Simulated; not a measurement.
# K2PtCl4, r2SCAN: a self-consistent calculation at fixed positions

Program: an electronic-structure code (development build), plane waves with its own PAW datasets. The cell is a known structure type with other elements put in, then strained and with its atoms displaced. It was generated, and needn't be a real material.

## Input

Lengths are in Å, energies in eV and positions fractional. Keys for the starting density, mixing and convergence are left out.

```yaml
crystal:
  lattice:
    - [7.294807, 0.151705, -0.108456]
    - [0.151705, 7.127992, -0.125516]
    - [-0.068433, -0.079198, 4.609731]
  atoms:
    - { symbol: K, position: [0.000324, 0.487673, 0.467961] }
    - { symbol: K, position: [0.503252, 0.994023, 0.489326] }
    - { symbol: Pt, position: [0.998359, 0.997481, 0.99391] }
    - { symbol: Cl, position: [0.212513, 0.219941, 0.993682] }
    - { symbol: Cl, position: [0.786416, 0.219294, 0.988992] }
    - { symbol: Cl, position: [0.766146, 0.789111, 0.995024] }
    - { symbol: Cl, position: [0.229155, 0.770217, 0.031482] }
kpoints:
  mp_grid: { grid: [3, 3, 4], shift: [0.5, 0.5, 0.0] }
magnetization:
  spin_polarized: false
scf:
  occupations: { method: cold, width: 0.0122 }
  lower_state_search: "off"
hamiltonian:
  pseudopotentials: { kind: paw }
  xc: r2scan
basis:
  ecutwfc: 500
```

## Result

- Free energy: -19966.3989 eV per cell, -2852.3427 eV per atom (its zero depends on the PAW datasets)
- Energy extrapolated to zero smearing: -19966.3989 eV per cell
- Valence electrons: 64
- k-points at the start of the run: 19
- Spin: not polarised

Electrons near each atom are the smooth valence density's integral over a sphere (radii in Å: K 1.40, Pt 1.40, Cl 1.28). The spheres may overlap, only waves up to 11 Å⁻¹ are summed, and the values aren't ionic charges.

| Atom | Electrons |
|---|---|
| K 1 | 7.79 |
| K 2 | 7.78 |
| Pt 3 | 17.29 |
| Cl 4 | 6.30 |
| Cl 5 | 6.40 |
| Cl 6 | 6.29 |
| Cl 7 | 6.29 |

Long-wave Fourier components of the smooth valence density, as its integral over the cell times exp(-iG·r), in electrons:

| h k l | d, Å | Re | Im |
|---|---|---|---|
| 1 0 0 | 7.288 | 20.8 | 0.33 |
| 0 1 0 | 7.120 | 21.0 | -0.03 |
| 1 1 0 | 5.201 | 1.76 | -0.84 |
| 1 -1 0 | 4.991 | 1.50 | 2.79 |
| 0 0 1 | 4.606 | 22.1 | -1.54 |
| 1 0 -1 | 3.945 | 17.7 | 0.44 |
| 0 1 -1 | 3.929 | 15.2 | -0.96 |
| 1 0 1 | 3.844 | 15.0 | -0.19 |
| 0 1 1 | 3.809 | 17.2 | 1.65 |
| 2 0 0 | 3.644 | 7.76 | -0.31 |
| 0 2 0 | 3.560 | 7.82 | 1.63 |
| 1 1 -1 | 3.528 | 24.1 | -0.78 |
| 1 -1 1 | 3.392 | 23.1 | 3.37 |
| 1 -1 -1 | 3.378 | 23.5 | -2.15 |

This state isn't known to be the ground state.
